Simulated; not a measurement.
# Au4Sb6, PBE: a self-consistent calculation at fixed positions

Program: an electronic-structure code (development build), plane waves with its own PAW datasets. The cell is a known structure type with other elements put in, then strained and with its atoms displaced. It was generated, and needn't be a real material.

## Input

Lengths are in Å, energies in eV and positions fractional. Keys for the starting density, mixing and convergence are left out.

```yaml
crystal:
  lattice:
    - [6.426543, 0.050581, -0.023082]
    - [3.150988, -7.702025, -0.115841]
    - [1.633765, -0.051355, -5.159372]
  atoms:
    - { symbol: Au, position: [0.100964, 0.80705, 0.026818] }
    - { symbol: Au, position: [0.902323, 0.241406, 0.980618] }
    - { symbol: Au, position: [0.465545, 0.526143, 0.513162] }
    - { symbol: Au, position: [0.998655, 0.491338, 0.476028] }
    - { symbol: Sb, position: [0.673798, 0.008996, 0.519907] }
    - { symbol: Sb, position: [0.324836, 0.997354, 0.499734] }
    - { symbol: Sb, position: [0.561951, 0.273935, 0.812777] }
    - { symbol: Sb, position: [0.192382, 0.249457, 0.188536] }
    - { symbol: Sb, position: [0.448882, 0.736731, 0.145286] }
    - { symbol: Sb, position: [0.761222, 0.75916, 0.830066] }
kpoints:
  mp_grid: { grid: [3, 3, 4], shift: [0.5, 0.5, 0.0] }
magnetization:
  spin_polarized: false
scf:
  occupations: { method: fermi_dirac }
  lower_state_search: "off"
hamiltonian:
  pseudopotentials: { kind: paw }
  xc: pbe
basis:
  ecutwfc: 420
```

## Result

- Free energy: -91497.0257 eV per cell, -9149.7026 eV per atom (its zero depends on the PAW datasets)
- Energy extrapolated to zero smearing: -91497.0232 eV per cell
- Valence electrons: 166
- k-points at the start of the run: 19
- Spin: not polarised

Electrons near each atom are the smooth valence density's integral over a sphere (radii in Å: Au 1.40, Sb 1.40). The spheres may overlap, only waves up to 11 Å⁻¹ are summed, and the values aren't ionic charges.

| Atom | Electrons |
|---|---|
| Au 1 | 17.91 |
| Au 2 | 17.95 |
| Au 3 | 17.97 |
| Au 4 | 17.88 |
| Sb 5 | 13.60 |
| Sb 6 | 13.51 |
| Sb 7 | 13.43 |
| Sb 8 | 13.54 |
| Sb 9 | 13.78 |
| Sb 10 | 13.61 |

Long-wave Fourier components of the smooth valence density, as its integral over the cell times exp(-iG·r), in electrons:

| h k l | d, Å | Re | Im |
|---|---|---|---|
| 0 1 0 | 7.725 | -2.97 | 0.38 |
| 1 0 0 | 5.734 | -2.55 | -2.17 |
| 1 1 0 | 5.644 | 0.56 | -7.59 |
| 0 0 1 | 5.152 | -1.80 | 0.65 |
| 1 1 1 | 4.517 | 5.72 | -3.33 |
| 1 0 1 | 4.502 | -4.64 | -4.94 |
| 0 1 1 | 4.339 | 14.8 | 2.94 |
| 0 1 -1 | 4.236 | 9.18 | 0.22 |
| 1 -1 0 | 3.986 | -7.28 | 7.72 |
| 1 2 0 | 3.896 | -10.2 | 5.65 |
| 0 2 0 | 3.862 | -17.7 | 6.43 |
| 1 2 1 | 3.488 | 30.1 | -2.40 |
| 1 -1 1 | 3.467 | 20.8 | -1.21 |
| 1 0 -1 | 3.394 | 47.8 | 11.0 |

This state isn't known to be the ground state.
